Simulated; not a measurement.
# Cr2O4H2, PBE: a self-consistent calculation at fixed positions

Program: an electronic-structure code (development build), plane waves with its own PAW datasets. The cell is strained, with displaced atoms. It was generated, and needn't be a real material.

## Input

Lengths are in Å, energies in eV and positions fractional. Keys for the starting density, mixing and convergence are left out.

```yaml
crystal:
  lattice:
    - [4.849897, -0.003546, 0.041937]
    - [-0.003132, 4.290074, -0.012418]
    - [0.025509, -0.00855, 2.952233]
  atoms:
    - { symbol: Cr, position: [0.020257, 0.270545, 0.019544], spin: 3.0 }
    - { symbol: Cr, position: [0.497462, 0.731424, 0.475398], spin: -3.0 }
    - { symbol: O, position: [0.368468, 0.564514, 0.94932] }
    - { symbol: O, position: [0.875984, 0.511127, 0.493703] }
    - { symbol: O, position: [0.636482, 0.024302, 0.970112] }
    - { symbol: O, position: [0.114914, 0.993927, 0.504047] }
    - { symbol: H, position: [0.454191, 0.203461, 0.967464] }
    - { symbol: H, position: [0.953848, 0.761452, 0.477848] }
kpoints:
  mp_grid: { grid: [4, 4, 6], shift: [0.0, 0.5, 0.0] }
magnetization:
  spin_polarized: true
scf:
  occupations: { method: fermi_dirac, width: 0.042 }
hamiltonian:
  pseudopotentials: { kind: paw }
  xc: pbe
basis:
  ecutwfc: 420
```

## Result

- Free energy: -9057.6988 eV per cell, -1132.2124 eV per atom (its zero depends on the PAW datasets)
- Energy extrapolated to zero smearing: -9057.6988 eV per cell
- Valence electrons: 54
- k-points at the start of the run: 48
- Spin: collinear
- Total spin moment of the cell: about 0.0 μB

Electrons near each atom are the smooth valence density's integral over a sphere (radii in Å: Cr 1.40, O 0.95, H 0.66). The spheres may overlap, only waves up to 11 Å⁻¹ are summed, and the values aren't ionic charges. The spin moments are the program's own, from other spheres that don't overlap.

| Atom | Electrons | Spin moment, μB |
|---|---|---|
| Cr 1 | 14.16 | 2.16 |
| Cr 2 | 14.73 | -1.97 |
| O 3 | 5.90 | -0.03 |
| O 4 | 5.88 | 0.01 |
| O 5 | 5.76 | -0.02 |
| O 6 | 5.79 | 0.02 |
| H 7 | 0.72 | -0.01 |
| H 8 | 0.87 | 0.01 |

Long-wave Fourier components of the smooth valence density, as the integral over the cell of the density times exp(-iG·r), in electrons:

| h k l | d, Å | Re | Im |
|---|---|---|---|
| 1 0 0 | 4.849 | 0.62 | -1.33 |
| 0 1 0 | 4.290 | -2.08 | 1.87 |
| 1 -1 0 | 3.215 | -0.57 | 18.9 |
| 1 1 0 | 3.211 | 0.29 | -18.1 |
| 0 0 1 | 2.952 | -0.30 | -0.35 |
| 1 0 1 | 2.541 | 5.06 | -2.43 |
| 1 0 -1 | 2.502 | 4.16 | 0.04 |
| 0 1 -1 | 2.438 | 0.28 | -16.2 |
| 0 1 1 | 2.425 | 0.35 | -15.9 |
| 2 0 0 | 2.425 | 16.1 | -1.28 |
| 1 -1 1 | 2.192 | -1.99 | 10.1 |
| 1 1 1 | 2.181 | -4.75 | 9.42 |
| 1 1 -1 | 2.165 | 1.25 | 7.59 |
| 1 -1 -1 | 2.158 | -3.07 | 10.0 |

This state isn't known to be the ground state.
